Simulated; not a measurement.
# Si2Ag2Sr, r2SCAN: a self-consistent calculation at fixed positions

Program: an electronic-structure code (development build), plane waves with its own PAW datasets. The cell is strained, with displaced atoms. It was generated, and needn't be a real material.

## Input

Lengths are in Å, energies in eV and positions fractional. Keys for the starting density, mixing and convergence are left out.

```yaml
crystal:
  lattice:
    - [-0.031181, 4.270332, 0.055082]
    - [4.272365, -0.031181, 0.005031]
    - [2.114574, 2.053679, -5.052877]
  atoms:
    - { symbol: Si, position: [0.334652, 0.339461, 0.231017] }
    - { symbol: Si, position: [0.669562, 0.551713, 0.736716] }
    - { symbol: Ag, position: [0.731937, 0.192344, 0.533226] }
    - { symbol: Ag, position: [0.242613, 0.788776, 0.510201] }
    - { symbol: Sr, position: [0.993487, 0.997624, 0.022438] }
kpoints:
  mp_grid: { grid: [5, 5, 4], shift: [0.0, 0.0, 0.0] }
magnetization:
  spin_polarized: false
scf:
  occupations: { method: fermi_dirac }
  lower_state_search: "off"
hamiltonian:
  pseudopotentials: { kind: paw }
  xc: r2scan
basis:
  ecutwfc: 500
```

## Result

- Free energy: -20041.0302 eV per cell, -4008.2060 eV per atom (its zero depends on the PAW datasets)
- Energy extrapolated to zero smearing: -20041.0006 eV per cell
- Valence electrons: 56
- k-points at the start of the run: 51
- Spin: not polarised

Electrons near each atom are the smooth valence density's integral over a sphere (radii in Å: Si 1.40, Ag 1.40, Sr 1.40). The spheres may overlap, only waves up to 11 Å⁻¹ are summed, and the values aren't ionic charges.

| Atom | Electrons |
|---|---|
| Si 1 | 3.54 |
| Si 2 | 3.75 |
| Ag 3 | 18.49 |
| Ag 4 | 18.48 |
| Sr 5 | 8.16 |

Long-wave Fourier components of the smooth valence density, as its integral over the cell times exp(-iG·r), in electrons:

| h k l | d, Å | Re | Im |
|---|---|---|---|
| 0 0 1 | 5.082 | -24.8 | 3.40 |
| 1 0 0 | 3.973 | 3.17 | 0.20 |
| 0 1 0 | 3.942 | 12.0 | -0.44 |
| 0 1 1 | 3.934 | -2.92 | -1.31 |
| 1 0 1 | 3.900 | 1.50 | -0.85 |
| 1 -1 0 | 3.042 | -18.0 | -1.16 |
| 1 1 1 | 2.998 | -17.9 | 0.48 |
| 1 0 -1 | 2.688 | 7.59 | 1.11 |
| 0 1 -1 | 2.658 | -3.55 | -0.79 |
| 0 1 2 | 2.651 | 8.16 | -1.23 |
| 1 -1 -1 | 2.629 | 25.3 | 4.37 |
| 1 0 2 | 2.621 | 6.78 | -1.29 |
| 1 1 0 | 2.605 | 24.6 | 3.07 |
| 1 -1 1 | 2.591 | 25.1 | -2.96 |

This state isn't known to be the ground state.
